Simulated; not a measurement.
# F2Zr2, HSE06: a self-consistent calculation at fixed positions

Program: an electronic-structure code (development build), plane waves with its own PAW datasets. The cell is a known structure type with other elements put in, at an estimated volume. It was generated, and needn't be a real material.

## Input

Lengths are in Å, energies in eV and positions fractional. Keys for the starting density, mixing and convergence are left out.

```yaml
crystal:
  lattice:
    - [1.633228, 2.828832, 0.0]
    - [-1.633228, 2.828832, 0.0]
    - [0.0, 0.0, 5.51802]
  atoms:
    - { symbol: F, position: [0.3333, 0.3334, 0.25] }
    - { symbol: F, position: [0.6666, 0.6667, 0.75] }
    - { symbol: Zr, position: [0.0, 0.0, 0.0] }
    - { symbol: Zr, position: [0.0, 0.0, 0.5] }
kpoints:
  mp_grid: { grid: [4, 4, 2], shift: [0, 0, 0] }
magnetization:
  spin_polarized: false
scf:
  occupations: { method: gaussian, width: 0.0262 }
hamiltonian:
  pseudopotentials: { kind: paw }
  xc: hse06
basis:
  ecutwfc: 420
```

## Result

The hybrid ran on the mesh above. Its free energy and density were then corrected to a 6×6×3 mesh, by adding the change that a PBE run showed between the two meshes.

- Free energy: -9986.2169 eV per cell, -2496.5542 eV per atom (its zero depends on the PAW datasets)
- Valence electrons: 38
- k-points at the start of the run: 14
- Spin: not polarised

Electrons near each atom are the smooth valence density's integral over a sphere (radii in Å: F 0.96, Zr 1.40). The spheres may overlap, only waves up to 11 Å⁻¹ are summed, and the values aren't ionic charges.

| Atom | Electrons |
|---|---|
| F 1 | 6.82 |
| F 2 | 6.82 |
| Zr 3 | 10.33 |
| Zr 4 | 10.33 |

Long-wave Fourier components of the smooth valence density, as its integral over the cell times exp(-iG·r), in electrons:

| h k l | d, Å | Re | Im |
|---|---|---|---|
| 0 1 0 | 2.829 | 5.95 | 0.00 |
| 1 0 0 | 2.829 | 5.95 | 0.00 |
| 1 1 0 | 2.829 | 5.93 | 0.00 |
| 0 0 2 | 2.759 | 0.35 | 0.00 |
| 0 1 1 | 2.517 | -8.27 | 0.00 |
| 0 1 -1 | 2.517 | 8.27 | 0.00 |
| 1 0 1 | 2.517 | -8.27 | 0.00 |
| 1 0 -1 | 2.517 | 8.27 | 0.00 |
| 1 1 1 | 2.517 | 8.27 | 0.00 |
| 1 1 -1 | 2.517 | -8.27 | 0.00 |
| 0 1 2 | 1.975 | 9.98 | 0.00 |
| 0 1 -2 | 1.975 | 9.98 | 0.00 |
| 1 0 2 | 1.975 | 9.98 | 0.00 |
| 1 0 -2 | 1.975 | 9.98 | 0.00 |

This state isn't known to be the ground state.
